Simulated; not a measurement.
# O3PbTi, CAM-B3LYP: a self-consistent calculation at fixed positions

Program: an electronic-structure code (development build), plane waves with its own PAW datasets. The cell is strained, with displaced atoms. It was generated, and needn't be a real material.

## Input

Lengths are in Å, energies in eV and positions fractional. Keys for the starting density, mixing and convergence are left out.

```yaml
crystal:
  lattice:
    - [3.87333463, -0.00351394, 0.0331416]
    - [-0.00351394, 3.95315165, -0.15777039]
    - [0.03510179, -0.16710188, 4.11898733]
  atoms:
    - { symbol: O, position: [0.5089119, 0.99443394, 0.6087964] }
    - { symbol: O, position: [0.00454853, 0.50272734, 0.61696702] }
    - { symbol: O, position: [0.51271636, 0.48962675, 0.13594129] }
    - { symbol: Pb, position: [0.99826677, 0.99445291, 0.99834687] }
    - { symbol: Ti, position: [0.50394699, 0.5033689, 0.52081968] }
kpoints:
  mp_grid: { grid: [3, 3, 3], shift: [0, 0, 0] }
magnetization:
  spin_polarized: false
scf:
  occupations: { method: gaussian, width: 0.2172 }
hamiltonian:
  pseudopotentials: { kind: paw }
  xc: cam_b3lyp
basis:
  ecutwfc: 420
```

## Result

The hybrid ran on the mesh above. Its free energy and density were then corrected to a 5×5×5 mesh, by adding the change that a BLYP run showed between the two meshes.

- Free energy: -16156.8779 eV per cell, -3231.3756 eV per atom (its zero depends on the PAW datasets)
- Valence electrons: 44
- k-points at the start of the run: 14
- Spin: not polarised

Electrons near each atom are the smooth valence density's integral over a sphere (radii in Å: O 0.95, Pb 1.40, Ti 1.40). The spheres may overlap, only waves up to 11 Å⁻¹ are summed, and the values aren't ionic charges.

| Atom | Electrons |
|---|---|
| O 1 | 5.76 |
| O 2 | 5.78 |
| O 3 | 5.91 |
| Pb 4 | 11.81 |
| Ti 5 | 12.64 |

Long-wave Fourier components of the smooth valence density, as the integral over the cell of the density times exp(-iG·r), in electrons:

| h k l | d, Å | Re | Im |
|---|---|---|---|
| 0 0 1 | 4.109 | -3.65 | 4.08 |
| 0 1 0 | 3.943 | -4.32 | 0.43 |
| 1 0 0 | 3.873 | -4.29 | 0.85 |
| 0 1 -1 | 2.967 | 11.7 | -2.64 |
| 1 0 1 | 2.842 | 11.3 | 2.66 |
| 1 0 -1 | 2.795 | 10.8 | -2.56 |
| 1 -1 0 | 2.764 | 9.14 | -0.35 |
| 1 1 0 | 2.762 | 9.15 | 0.21 |
| 0 1 1 | 2.737 | 10.0 | 1.93 |
| 1 -1 1 | 2.370 | 7.38 | -7.76 |
| 1 1 -1 | 2.341 | 8.12 | 7.22 |
| 1 1 1 | 2.247 | 7.32 | -6.34 |
| 1 -1 -1 | 2.224 | 7.95 | 5.78 |
| 0 0 2 | 2.054 | 9.69 | -10.7 |

This state isn't known to be the ground state.
